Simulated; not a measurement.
# Sn2Pd4Tb, PBE: a self-consistent calculation at fixed positions

Program: an electronic-structure code (development build), plane waves with its own PAW datasets. The cell is a crystal's, with a point defect. It was generated, and needn't be a real material.

## Input

Lengths are in Å, energies in eV and positions fractional. Keys for the starting density, mixing and convergence are left out.

```yaml
crystal:
  lattice:
    - [-3.390599, 6.773933, 3.344375]
    - [3.401584, -0.037572, 3.430505]
    - [3.415527, 3.425188, -0.051515]
  atoms:
    - { symbol: Sn, position: [0.01014, 0.952942, 0.994493] }
    - { symbol: Sn, position: [0.500477, 0.514925, 0.978885] }
    - { symbol: Pd, position: [0.147975, 0.38319, 0.199608] }
    - { symbol: Pd, position: [0.635685, 0.910828, 0.231623] }
    - { symbol: Pd, position: [0.34569, 0.117904, 0.746904] }
    - { symbol: Pd, position: [0.871963, 0.596932, 0.749596] }
    - { symbol: Tb, position: [0.772037, 0.336533, 0.43441] }
kpoints:
  mp_grid: { grid: [3, 4, 5], shift: [0.5, 0.0, 0.5] }
magnetization:
  spin_polarized: false
scf:
  occupations: { method: fermi_dirac }
  lower_state_search: "off"
hamiltonian:
  pseudopotentials: { kind: paw }
  xc: pbe
basis:
  ecutwfc: 420
```

## Result

- Free energy: -49880.8685 eV per cell, -7125.8384 eV per atom (its zero depends on the PAW datasets)
- Energy extrapolated to zero smearing: -49880.3964 eV per cell
- Valence electrons: 119
- k-points at the start of the run: 31
- Spin: not polarised

Electrons near each atom are the smooth valence density's integral over a sphere (radii in Å: Sn 1.40, Pd 1.40, Tb 1.40). The spheres may overlap, only waves up to 11 Å⁻¹ are summed, and the values aren't ionic charges.

| Atom | Electrons |
|---|---|
| Sn 1 | 12.24 |
| Sn 2 | 12.15 |
| Pd 3 | 17.10 |
| Pd 4 | 17.18 |
| Pd 5 | 17.07 |
| Pd 6 | 17.25 |
| Tb 7 | 17.01 |

Long-wave Fourier components of the smooth valence density, as its integral over the cell times exp(-iG·r), in electrons:

| h k l | d, Å | Re | Im |
|---|---|---|---|
| 1 0 0 | 7.814 | 3.51 | 13.8 |
| 0 1 0 | 4.163 | -7.49 | -11.6 |
| 1 0 1 | 4.158 | 6.95 | -14.3 |
| 0 1 1 | 4.105 | -0.78 | 11.8 |
| 0 0 1 | 3.994 | 12.7 | -3.18 |
| 1 -1 0 | 3.973 | 5.22 | -8.03 |
| 1 1 1 | 3.915 | 12.9 | 7.03 |
| 2 0 0 | 3.907 | -5.08 | 2.25 |
| 1 1 0 | 3.434 | -22.2 | -6.11 |
| 2 0 1 | 3.414 | -19.6 | -3.46 |
| 1 -1 -1 | 3.406 | -19.7 | 1.09 |
| 1 0 -1 | 3.158 | -5.94 | -14.2 |
| 2 -1 0 | 3.135 | 1.51 | -22.9 |
| 2 1 1 | 3.103 | -7.69 | -9.59 |

This state isn't known to be the ground state.
